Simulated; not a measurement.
# F10Ag2B2, a composed functional: a self-consistent calculation at fixed positions

Program: an electronic-structure code (development build), plane waves with its own PAW datasets. The cell is strained, with displaced atoms. It was generated, and needn't be a real material.

## Input

Lengths are in Å, energies in eV and positions fractional. Keys for the starting density, mixing and convergence are left out.

```yaml
crystal:
  lattice:
    - [6.715829, 0.06783, 0.087904]
    - [0.06783, 6.742829, 0.006337]
    - [0.052636, 0.003795, 4.168826]
  atoms:
    - { symbol: F, position: [0.320396, 0.619791, 0.211738] }
    - { symbol: F, position: [0.89236, 0.318819, 0.211918] }
    - { symbol: F, position: [0.163402, 0.91206, 0.232042] }
    - { symbol: F, position: [0.579015, 0.179042, 0.257811] }
    - { symbol: F, position: [0.689687, 0.405983, 0.829218] }
    - { symbol: F, position: [0.094846, 0.697102, 0.791977] }
    - { symbol: F, position: [0.836825, 0.060911, 0.801208] }
    - { symbol: F, position: [0.42094, 0.813614, 0.761732] }
    - { symbol: F, position: [0.229042, 0.247726, 0.68191] }
    - { symbol: F, position: [0.758921, 0.757372, 0.275211] }
    - { symbol: Ag, position: [0.26638, 0.259031, 0.19064] }
    - { symbol: Ag, position: [0.755124, 0.760274, 0.817776] }
    - { symbol: B, position: [0.243692, 0.788284, 0.023443] }
    - { symbol: B, position: [0.749764, 0.23946, 0.062243] }
kpoints:
  mp_grid: { grid: [3, 3, 4], shift: [0.0, 0.5, 0.5] }
magnetization:
  spin_polarized: false
scf:
  occupations: { method: fermi_dirac }
  lower_state_search: "off"
hamiltonian:
  pseudopotentials: { kind: paw }
  xc: { exchange: b88, correlation: pbe }
basis:
  ecutwfc: 420
```

## Result

- Free energy: -23627.9963 eV per cell, -1687.7140 eV per atom (its zero depends on the PAW datasets)
- Energy extrapolated to zero smearing: -23627.9460 eV per cell
- Valence electrons: 114
- k-points at the start of the run: 18
- Spin: not polarised

Electrons near each atom are the smooth valence density's integral over a sphere (radii in Å: F 0.96, Ag 1.40, B 1.15). The spheres may overlap, only waves up to 11 Å⁻¹ are summed, and the values aren't ionic charges.

| Atom | Electrons |
|---|---|
| F 1 | 6.78 |
| F 2 | 6.90 |
| F 3 | 6.87 |
| F 4 | 6.79 |
| F 5 | 6.74 |
| F 6 | 6.74 |
| F 7 | 6.69 |
| F 8 | 6.70 |
| F 9 | 6.65 |
| F 10 | 6.68 |
| Ag 11 | 17.81 |
| Ag 12 | 17.98 |
| B 13 | 5.07 |
| B 14 | 5.12 |

Long-wave Fourier components of the smooth valence density, as its integral over the cell times exp(-iG·r), in electrons:

| h k l | d, Å | Re | Im |
|---|---|---|---|
| 0 1 0 | 6.742 | 3.12 | 2.22 |
| 1 0 0 | 6.713 | 0.70 | 0.68 |
| 1 1 0 | 4.806 | -14.0 | 3.16 |
| 1 -1 0 | 4.710 | 17.2 | -0.84 |
| 0 0 1 | 4.168 | 21.4 | -2.41 |
| 1 0 1 | 3.582 | -20.2 | 6.96 |
| 0 1 1 | 3.547 | -25.6 | 3.81 |
| 0 1 -1 | 3.543 | 22.1 | 0.47 |
| 1 0 -1 | 3.501 | 22.5 | 1.37 |
| 0 2 0 | 3.371 | -47.2 | 5.23 |
| 2 0 0 | 3.357 | -43.8 | 3.46 |
| 1 1 1 | 3.179 | 3.25 | -0.73 |
| 1 -1 1 | 3.148 | -1.83 | 1.36 |
| 1 1 -1 | 3.119 | -0.32 | 1.83 |

This state isn't known to be the ground state.
